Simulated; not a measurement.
# Mg2Si, r2SCAN: a self-consistent calculation at fixed positions

Program: an electronic-structure code (development build), plane waves with its own PAW datasets. The cell matches entry 1010412 of the Crystallography Open Database, at 0.988 times its volume per atom.

## Input

Lengths are in Å, energies in eV and positions fractional. Keys for the starting density, mixing and convergence are left out.

```yaml
crystal:
  lattice:
    - [0.0, 3.18263178, 3.18263178]
    - [3.18263178, 0.0, 3.18263178]
    - [3.18263178, 3.18263178, 0.0]
  atoms:
    - { symbol: Mg, position: [0.25, 0.25, 0.25] }
    - { symbol: Mg, position: [0.75, 0.75, 0.75] }
    - { symbol: Si, position: [0.0, 0.0, 0.0] }
kpoints:
  mp_grid: { grid: [5, 5, 5], shift: [0.0, 0.0, 0.0] }
magnetization:
  spin_polarized: false
scf:
  occupations: { method: fermi_dirac }
  lower_state_search: "off"
hamiltonian:
  pseudopotentials: { kind: paw }
  xc: r2scan
basis:
  ecutwfc: 500
```

## Result

- Free energy: -4492.4428 eV per cell, -1497.4809 eV per atom (its zero depends on the PAW datasets)
- Energy extrapolated to zero smearing: -4492.4414 eV per cell
- Valence electrons: 24
- k-points at the start of the run: 10
- Spin: not polarised

Electrons near each atom are the smooth valence density's integral over a sphere (radii in Å: Mg 1.40, Si 1.40). The spheres may overlap, only waves up to 11 Å⁻¹ are summed, and the values aren't ionic charges.

| Atom | Electrons |
|---|---|
| Mg 1 | 8.93 |
| Mg 2 | 8.93 |
| Si 3 | 3.38 |

Long-wave Fourier components of the smooth valence density, as its integral over the cell times exp(-iG·r), in electrons:

| h k l | d, Å | Re | Im |
|---|---|---|---|
| 0 0 1 | 3.675 | 1.85 | 0.00 |
| 0 1 0 | 3.675 | 1.85 | 0.00 |
| 1 0 0 | 3.675 | 1.85 | 0.00 |
| 1 1 1 | 3.675 | 1.85 | 0.00 |
| 0 1 1 | 3.183 | -13.2 | 0.00 |
| 1 0 1 | 3.183 | -13.2 | 0.00 |
| 1 1 0 | 3.183 | -13.2 | 0.00 |
| 0 1 -1 | 2.251 | 12.5 | 0.00 |
| 1 0 -1 | 2.251 | 12.5 | 0.00 |
| 1 1 2 | 2.251 | 12.5 | 0.00 |
| 1 2 1 | 2.251 | 12.5 | 0.00 |
| 1 -1 0 | 2.251 | 12.5 | 0.00 |
| 2 1 1 | 2.251 | 12.5 | 0.00 |
| 0 1 2 | 1.919 | -0.17 | 0.00 |

This state isn't known to be the ground state.
